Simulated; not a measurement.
# Y2Mn2O6, r2SCAN: a self-consistent calculation at fixed positions

Program: an electronic-structure code (development build), plane waves with its own PAW datasets. The cell is strained, with displaced atoms. It was generated, and needn't be a real material.

## Input

Lengths are in Å, energies in eV and positions fractional. Keys for the starting density, mixing and convergence are left out.

```yaml
crystal:
  lattice:
    - [1.837726, 3.20084, 0.019321]
    - [-3.681799, 0.003658, 0.010297]
    - [-0.032206, 0.088372, 11.522888]
  atoms:
    - { symbol: "Y", position: [0.972841, 0.006947, 0.995724] }
    - { symbol: "Y", position: [0.978304, 0.96535, 0.493684] }
    - { symbol: Mn, position: [0.677154, 0.327326, 0.244745] }
    - { symbol: Mn, position: [0.329198, 0.678328, 0.746669] }
    - { symbol: O, position: [0.058681, 0.035045, 0.25512] }
    - { symbol: O, position: [0.005614, 0.994847, 0.745823] }
    - { symbol: O, position: [0.670465, 0.295764, 0.077602] }
    - { symbol: O, position: [0.330077, 0.636845, 0.601436] }
    - { symbol: O, position: [0.670334, 0.383193, 0.417004] }
    - { symbol: O, position: [0.357602, 0.601903, 0.91962] }
kpoints:
  mp_grid: { grid: [6, 6, 2], shift: [0.5, 0.0, 0.5] }
magnetization:
  spin_polarized: false
scf:
  occupations: { method: fermi_dirac, width: 0.01 }
  lower_state_search: "off"
hamiltonian:
  pseudopotentials: { kind: paw }
  xc: r2scan
basis:
  ecutwfc: 500
```

## Result

- Free energy: -18945.0974 eV per cell, -1894.5097 eV per atom (its zero depends on the PAW datasets)
- Energy extrapolated to zero smearing: -18945.0960 eV per cell
- Valence electrons: 88
- k-points at the start of the run: 36
- Spin: not polarised

Electrons near each atom are the smooth valence density's integral over a sphere (radii in Å: Y 1.40, Mn 1.40, O 0.95). The spheres may overlap, only waves up to 11 Å⁻¹ are summed, and the values aren't ionic charges.

| Atom | Electrons |
|---|---|
| Y 1 | 9.05 |
| Y 2 | 8.87 |
| Mn 3 | 14.58 |
| Mn 4 | 15.14 |
| O 5 | 5.59 |
| O 6 | 5.58 |
| O 7 | 5.76 |
| O 8 | 5.81 |
| O 9 | 5.77 |
| O 10 | 5.77 |

Long-wave Fourier components of the smooth valence density, as its integral over the cell times exp(-iG·r), in electrons:

| h k l | d, Å | Re | Im |
|---|---|---|---|
| 0 0 1 | 11.522 | 0.42 | 0.54 |
| 0 0 2 | 5.761 | -9.90 | -0.55 |
| 0 0 3 | 3.841 | 3.09 | -0.58 |
| 1 0 0 | 3.202 | 0.59 | 0.60 |
| 0 1 0 | 3.195 | -1.04 | -1.10 |
| 1 -1 0 | 3.189 | 2.05 | 0.91 |
| 1 0 1 | 3.098 | 24.1 | 0.17 |
| 0 1 1 | 3.088 | -26.0 | -4.35 |
| 1 -1 1 | 3.076 | -26.9 | 4.00 |
| 1 0 -1 | 3.073 | -26.2 | 1.56 |
| 1 -1 -1 | 3.071 | 25.0 | 1.57 |
| 0 1 -1 | 3.069 | 27.5 | -2.57 |
| 0 0 4 | 2.880 | 29.1 | 4.59 |
| 1 0 2 | 2.817 | 5.41 | 4.88 |

This state isn't known to be the ground state.
